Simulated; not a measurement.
# Mg4Ge4Ba2, PBE: a self-consistent calculation at fixed positions

Program: an electronic-structure code (development build), plane waves with its own PAW datasets. The cell is strained, with displaced atoms. It was generated, and needn't be a real material.

## Input

Lengths are in Å, energies in eV and positions fractional. Keys for the starting density, mixing and convergence are left out.

```yaml
crystal:
  lattice:
    - [-2.501513, 2.420649, 5.743429]
    - [4.92188, -0.145976, 0.026722]
    - [2.209561, 7.038088, -5.771496]
  atoms:
    - { symbol: Mg, position: [0.127534, 0.238162, 0.629464] }
    - { symbol: Mg, position: [0.626151, 0.257034, 0.120493] }
    - { symbol: Mg, position: [0.384611, 0.771355, 0.875374] }
    - { symbol: Mg, position: [0.86657, 0.740362, 0.369081] }
    - { symbol: Ge, position: [0.078066, 0.383797, 0.309622] }
    - { symbol: Ge, position: [0.573417, 0.401694, 0.810288] }
    - { symbol: Ge, position: [0.426358, 0.625884, 0.189194] }
    - { symbol: Ge, position: [0.918511, 0.611614, 0.691606] }
    - { symbol: Ba, position: [0.997028, 0.98364, 0.993088] }
    - { symbol: Ba, position: [0.512771, 0.998731, 0.508782] }
kpoints:
  mp_grid: { grid: [3, 4, 2], shift: [0.0, 0.0, 0.5] }
magnetization:
  spin_polarized: false
scf:
  occupations: { method: fermi_dirac }
  lower_state_search: "off"
hamiltonian:
  pseudopotentials: { kind: paw }
  xc: pbe
basis:
  ecutwfc: 420
```

## Result

- Free energy: -36778.8002 eV per cell, -3677.8800 eV per atom (its zero depends on the PAW datasets)
- Energy extrapolated to zero smearing: -36778.7466 eV per cell
- Valence electrons: 116
- k-points at the start of the run: 12
- Spin: not polarised

Electrons near each atom are the smooth valence density's integral over a sphere (radii in Å: Mg 1.40, Ge 1.40, Ba 1.40). The spheres may overlap, only waves up to 11 Å⁻¹ are summed, and the values aren't ionic charges.

| Atom | Electrons |
|---|---|
| Mg 1 | 8.85 |
| Mg 2 | 8.87 |
| Mg 3 | 8.86 |
| Mg 4 | 8.85 |
| Ge 5 | 12.81 |
| Ge 6 | 12.89 |
| Ge 7 | 12.84 |
| Ge 8 | 12.84 |
| Ba 9 | 7.38 |
| Ba 10 | 7.37 |

Long-wave Fourier components of the smooth valence density, as the integral over the cell of the density times exp(-iG·r), in electrons:

| h k l | d, Å | Re | Im |
|---|---|---|---|
| 0 0 1 | 8.757 | 0.89 | 1.01 |
| 1 0 0 | 5.945 | -1.20 | 1.60 |
| 1 0 -1 | 5.763 | -15.8 | 0.26 |
| 0 1 0 | 4.539 | -22.9 | 1.90 |
| 1 -1 -1 | 4.503 | -23.0 | -2.39 |
| 1 -1 0 | 4.380 | 1.33 | -0.41 |
| 0 0 2 | 4.379 | -23.0 | -0.06 |
| 1 0 1 | 4.362 | -23.2 | -0.54 |
| 0 1 1 | 4.190 | 0.47 | 2.00 |
| 1 0 -2 | 4.152 | -0.76 | -0.20 |
| 0 1 -1 | 3.886 | -0.06 | 0.18 |
| 1 -1 -2 | 3.712 | -1.45 | -1.54 |
| 1 -1 1 | 3.513 | 20.6 | 0.55 |
| 0 1 2 | 3.307 | 19.0 | -1.42 |

This state isn't known to be the ground state.
